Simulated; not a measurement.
# RbF3V, PBE0: a self-consistent calculation at fixed positions

Program: an electronic-structure code (development build), plane waves with its own PAW datasets. The cell matches entry 4344528 of the Crystallography Open Database, at 0.982 times its volume per atom.

## Input

Lengths are in Å, energies in eV and positions fractional. Keys for the starting density, mixing and convergence are left out.

```yaml
crystal:
  lattice:
    - [4.156719, 0.0, 0.0]
    - [0.0, 4.156719, 0.0]
    - [0.0, 0.0, 4.156719]
  atoms:
    - { symbol: Rb, position: [0.0, 0.0, 0.0] }
    - { symbol: F, position: [0.5, 0.5, 0.0] }
    - { symbol: F, position: [0.0, 0.5, 0.5] }
    - { symbol: F, position: [0.5, 0.0, 0.5] }
    - { symbol: V, position: [0.5, 0.5, 0.5], spin: 2.0 }
kpoints:
  mp_grid: { grid: [3, 3, 3], shift: [0, 0, 0] }
magnetization:
  spin_polarized: true
scf:
  occupations: { method: gaussian, width: 0.057 }
hamiltonian:
  pseudopotentials: { kind: paw }
  xc: pbe0
basis:
  ecutwfc: 420
```

## Result

The hybrid ran on the mesh above. Its free energy and density were then corrected to a 4×4×4 mesh, by adding the change that a PBE run showed between the two meshes.

- Free energy: -8612.4815 eV per cell, -1722.4963 eV per atom (its zero depends on the PAW datasets)
- Valence electrons: 43
- k-points at the start of the run: 4
- Spin: collinear
- Total spin moment of the cell: about 3.0 μB

Electrons near each atom are the smooth valence density's integral over a sphere (radii in Å: Rb 1.40, F 0.96, V 1.40). The spheres may overlap, only waves up to 11 Å⁻¹ are summed, and the values aren't ionic charges. The spin moments are the program's own, from other spheres that don't overlap.

| Atom | Electrons | Spin moment, μB |
|---|---|---|
| Rb 1 | 7.49 | 0.00 |
| F 2 | 6.78 | 0.03 |
| F 3 | 6.78 | 0.03 |
| F 4 | 6.78 | 0.03 |
| V 5 | 12.27 | 2.28 |

Long-wave Fourier components of the smooth valence density, as its integral over the cell times exp(-iG·r), in electrons:

| h k l | d, Å | Re | Im |
|---|---|---|---|
| 0 0 1 | 4.157 | -10.5 | 0.00 |
| 0 1 0 | 4.157 | -10.5 | 0.00 |
| 1 0 0 | 4.157 | -10.5 | 0.00 |
| 0 1 1 | 2.939 | 6.84 | 0.00 |
| 0 1 -1 | 2.939 | 6.84 | 0.00 |
| 1 0 1 | 2.939 | 6.84 | 0.00 |
| 1 0 -1 | 2.939 | 6.84 | 0.00 |
| 1 1 0 | 2.939 | 6.84 | 0.00 |
| 1 -1 0 | 2.939 | 6.84 | 0.00 |
| 1 1 1 | 2.400 | 10.2 | 0.00 |
| 1 1 -1 | 2.400 | 10.2 | 0.00 |
| 1 -1 1 | 2.400 | 10.2 | 0.00 |
| 1 -1 -1 | 2.400 | 10.2 | 0.00 |
| 0 0 2 | 2.078 | 20.7 | 0.00 |

This state isn't known to be the ground state. A hybrid can settle in a wrong state on a partly filled d or f shell, so these values are doubtful.
